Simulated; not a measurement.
# Ge4Ta2, HSE06: a self-consistent calculation at fixed positions

Program: an electronic-structure code (development build), plane waves with its own PAW datasets. The cell is a known structure type with other elements put in, then strained and with its atoms displaced. It was generated, and needn't be a real material.

## Input

Lengths are in Å, energies in eV and positions fractional. Keys for the starting density, mixing and convergence are left out.

```yaml
crystal:
  lattice:
    - [3.703612, 0.00445, 0.140092]
    - [1.843012, -7.46436, 0.008678]
    - [-0.139031, -0.030822, -3.606464]
  atoms:
    - { symbol: Ge, position: [0.75684, 0.491758, 0.766932] }
    - { symbol: Ge, position: [0.243437, 0.502591, 0.248214] }
    - { symbol: Ta, position: [0.110232, 0.793771, 0.73981] }
    - { symbol: Ta, position: [0.904339, 0.214133, 0.244482] }
    - { symbol: Ge, position: [0.42355, 0.126926, 0.735695] }
    - { symbol: Ge, position: [0.569973, 0.882011, 0.250101] }
kpoints:
  mp_grid: { grid: [4, 2, 3], shift: [0, 0, 0] }
magnetization:
  spin_polarized: false
scf:
  occupations: { method: methfessel_paxton, width: 0.1682 }
hamiltonian:
  pseudopotentials: { kind: paw }
  xc: hse06
basis:
  ecutwfc: 420
```

## Result

The hybrid ran on the mesh above. Its free energy and density were then corrected to a 5×3×5 mesh, by adding the change that a PBE run showed between the two meshes.

- Free energy: -37048.5885 eV per cell, -6174.7648 eV per atom (its zero depends on the PAW datasets)
- Valence electrons: 82
- k-points at the start of the run: 14
- Spin: not polarised

Electrons near each atom are the smooth valence density's integral over a sphere (radii in Å: Ge 1.40, Ta 1.40). The spheres may overlap, only waves up to 11 Å⁻¹ are summed, and the values aren't ionic charges.

| Atom | Electrons |
|---|---|
| Ge 1 | 13.26 |
| Ge 2 | 13.25 |
| Ta 3 | 11.16 |
| Ta 4 | 11.25 |
| Ge 5 | 13.37 |
| Ge 6 | 13.32 |

Long-wave Fourier components of the smooth valence density, as its integral over the cell times exp(-iG·r), in electrons:

| h k l | d, Å | Re | Im |
|---|---|---|---|
| 0 1 0 | 7.466 | -1.68 | -1.13 |
| 0 2 0 | 3.733 | 7.85 | 1.44 |
| 0 0 1 | 3.598 | 0.04 | -0.13 |
| 1 0 0 | 3.588 | -5.53 | -0.97 |
| 1 1 0 | 3.586 | -8.10 | -0.74 |
| 0 1 1 | 3.263 | -1.01 | -0.11 |
| 0 1 -1 | 3.220 | -2.90 | -0.08 |
| 1 -1 0 | 2.969 | -12.9 | -0.16 |
| 1 2 0 | 2.965 | -14.9 | 0.82 |
| 1 0 -1 | 2.646 | 3.91 | 1.68 |
| 1 1 -1 | 2.634 | -4.92 | -2.28 |
| 0 2 1 | 2.612 | 12.6 | -0.17 |
| 0 2 -1 | 2.569 | -10.2 | 1.44 |
| 0 3 0 | 2.489 | -35.5 | 0.59 |

This state isn't known to be the ground state.
